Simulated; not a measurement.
# Na16K8, r2SCAN: a self-consistent calculation at fixed positions

Program: an electronic-structure code (development build), plane waves with its own PAW datasets. The cell is disordered. It was generated, and needn't be a real material.

## Input

Lengths are in Å, energies in eV and positions fractional. Keys for the starting density, mixing and convergence are left out.

```yaml
crystal:
  lattice:
    - [7.449529, -2.408796, -0.388883]
    - [6.141162, 6.642012, -1.893181]
    - [0.895688, 0.495858, 10.827857]
  atoms:
    - { symbol: Na, position: [0.230479, 0.689671, 0.682278] }
    - { symbol: Na, position: [0.592275, 0.062113, 0.048885] }
    - { symbol: Na, position: [0.824083, 0.382698, 0.974417] }
    - { symbol: Na, position: [0.001523, 0.520042, 0.739976] }
    - { symbol: Na, position: [0.942067, 0.024091, 0.712907] }
    - { symbol: Na, position: [0.574986, 0.569227, 0.337963] }
    - { symbol: Na, position: [0.394614, 0.345175, 0.617051] }
    - { symbol: Na, position: [0.430365, 0.561544, 0.091914] }
    - { symbol: K, position: [0.793332, 0.305066, 0.530353] }
    - { symbol: K, position: [0.812624, 0.706589, 0.120355] }
    - { symbol: K, position: [0.233771, 0.162495, 0.794478] }
    - { symbol: K, position: [0.303163, 0.398975, 0.330606] }
    - { symbol: K, position: [0.245016, 0.858201, 0.94303] }
    - { symbol: K, position: [0.153827, 0.803825, 0.420551] }
    - { symbol: K, position: [0.966544, 0.279382, 0.236781] }
    - { symbol: K, position: [0.258623, 0.112091, 0.477955] }
    - { symbol: Na, position: [0.35801, 0.957762, 0.201083] }
    - { symbol: Na, position: [0.812791, 0.02034, 0.273544] }
    - { symbol: Na, position: [0.878764, 0.645405, 0.412958] }
    - { symbol: Na, position: [0.611593, 0.559092, 0.774082] }
    - { symbol: Na, position: [0.686306, 0.003395, 0.526406] }
    - { symbol: Na, position: [0.528794, 0.774403, 0.579843] }
    - { symbol: Na, position: [0.512745, 0.317154, 0.871697] }
    - { symbol: Na, position: [0.190599, 0.386177, 0.05013] }
kpoints:
  mp_grid: { grid: [3, 2, 2], shift: [0.5, 0.0, 0.5] }
magnetization:
  spin_polarized: false
scf:
  occupations: { method: methfessel_paxton, width: 0.271 }
  lower_state_search: "off"
hamiltonian:
  pseudopotentials: { kind: paw }
  xc: r2scan
basis:
  ecutwfc: 500
```

## Result

- Free energy: -36144.6516 eV per cell, -1506.0271 eV per atom (its zero depends on the PAW datasets)
- Energy extrapolated to zero smearing: -36144.6525 eV per cell
- Valence electrons: 216
- k-points at the start of the run: 6
- Spin: not polarised

Electrons near each atom are the smooth valence density's integral over a sphere (radii in Å: Na 1.40, K 1.40). The spheres may overlap, only waves up to 11 Å⁻¹ are summed, and the values aren't ionic charges.

| Atom | Electrons |
|---|---|
| Na 1 | 8.37 |
| Na 2 | 8.30 |
| Na 3 | 8.36 |
| Na 4 | 8.31 |
| Na 5 | 8.33 |
| Na 6 | 8.39 |
| Na 7 | 8.41 |
| Na 8 | 8.36 |
| K 9 | 7.91 |
| K 10 | 7.88 |
| K 11 | 7.90 |
| K 12 | 7.90 |
| K 13 | 7.86 |
| K 14 | 7.91 |
| K 15 | 7.91 |
| K 16 | 7.92 |
| Na 17 | 8.34 |
| Na 18 | 8.34 |
| Na 19 | 8.37 |
| Na 20 | 8.36 |
| Na 21 | 8.38 |
| Na 22 | 8.36 |
| Na 23 | 8.36 |
| Na 24 | 8.38 |

Long-wave Fourier components of the smooth valence density, as its integral over the cell times exp(-iG·r), in electrons:

| h k l | d, Å | Re | Im |
|---|---|---|---|
| 0 0 1 | 10.775 | -10.7 | -0.19 |
| 0 1 0 | 8.307 | -13.3 | -6.39 |
| 1 0 0 | 7.093 | -11.5 | -4.53 |
| 1 1 0 | 7.084 | 3.70 | -4.42 |
| 0 1 -1 | 7.056 | -15.3 | -4.04 |
| 0 1 1 | 6.186 | -3.88 | -17.9 |
| 1 0 1 | 6.128 | 3.53 | -5.74 |
| 1 1 -1 | 6.044 | -1.13 | -15.2 |
| 1 1 1 | 5.802 | -3.77 | 6.48 |
| 1 0 -1 | 5.741 | -12.9 | -2.95 |
| 0 0 2 | 5.388 | 0.31 | -8.17 |
| 0 1 -2 | 4.828 | -0.16 | 4.91 |
| 1 -1 0 | 4.526 | 5.62 | 1.45 |
| 1 2 0 | 4.519 | 9.74 | 16.2 |

This state isn't known to be the ground state.
